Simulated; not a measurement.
# Sr2InTaO6, r2SCAN: a self-consistent calculation at fixed positions

Program: an electronic-structure code (development build), plane waves with its own PAW datasets. The cell is strained, with displaced atoms. It was generated, and needn't be a real material.

## Input

Lengths are in Å, energies in eV and positions fractional. Keys for the starting density, mixing and convergence are left out.

```yaml
crystal:
  lattice:
    - [0.000337, 5.681823, -0.096936]
    - [5.923259, 0.000337, 0.058472]
    - [2.920345, 2.909802, -4.119379]
  atoms:
    - { symbol: Sr, position: [0.746078, 0.259591, 0.513569] }
    - { symbol: Sr, position: [0.247443, 0.744621, 0.484279] }
    - { symbol: In, position: [0.035864, 0.980278, 0.998337] }
    - { symbol: Ta, position: [0.471614, 0.50815, 0.015886] }
    - { symbol: O, position: [0.220811, 0.235531, 0.528468] }
    - { symbol: O, position: [0.752949, 0.734506, 0.518605] }
    - { symbol: O, position: [0.286938, 0.186211, 0.975464] }
    - { symbol: O, position: [0.209775, 0.741265, 0.009012] }
    - { symbol: O, position: [0.748699, 0.773595, 0.972693] }
    - { symbol: O, position: [0.753176, 0.269098, 0.002355] }
kpoints:
  mp_grid: { grid: [4, 4, 5], shift: [0.0, 0.5, 0.5] }
magnetization:
  spin_polarized: false
scf:
  occupations: { method: fermi_dirac }
  lower_state_search: "off"
hamiltonian:
  pseudopotentials: { kind: paw }
  xc: r2scan
basis:
  ecutwfc: 500
```

## Result

- Free energy: -26086.3533 eV per cell, -2608.6353 eV per atom (its zero depends on the PAW datasets)
- Energy extrapolated to zero smearing: -26086.3533 eV per cell
- Valence electrons: 82
- k-points at the start of the run: 40
- Spin: not polarised

Electrons near each atom are the smooth valence density's integral over a sphere (radii in Å: Sr 1.40, In 1.40, Ta 1.40, O 0.95). The spheres may overlap, only waves up to 11 Å⁻¹ are summed, and the values aren't ionic charges.

| Atom | Electrons |
|---|---|
| Sr 1 | 8.01 |
| Sr 2 | 7.97 |
| In 3 | 13.07 |
| Ta 4 | 11.22 |
| O 5 | 5.76 |
| O 6 | 5.73 |
| O 7 | 5.85 |
| O 8 | 5.95 |
| O 9 | 5.71 |
| O 10 | 5.66 |

Long-wave Fourier components of the smooth valence density, as the integral over the cell of the density times exp(-iG·r), in electrons:

| h k l | d, Å | Re | Im |
|---|---|---|---|
| 0 1 0 | 4.846 | 1.95 | 2.00 |
| 0 1 1 | 4.755 | 5.09 | 3.44 |
| 1 0 1 | 4.744 | -1.66 | -2.74 |
| 1 0 0 | 4.596 | 1.82 | -3.27 |
| 1 1 1 | 4.100 | 15.9 | -1.88 |
| 1 -1 0 | 4.098 | 14.1 | -5.72 |
| 0 0 1 | 4.098 | 15.9 | 2.07 |
| 0 2 1 | 2.961 | 15.3 | -1.50 |
| 1 -1 1 | 2.955 | 12.7 | -1.53 |
| 1 1 2 | 2.914 | 13.7 | -2.72 |
| 1 1 0 | 2.883 | 13.2 | -0.89 |
| 1 -1 -1 | 2.844 | 11.2 | -6.41 |
| 2 0 1 | 2.840 | 12.7 | -2.13 |
| 1 -2 0 | 2.525 | 5.67 | -5.89 |

This state isn't known to be the ground state.
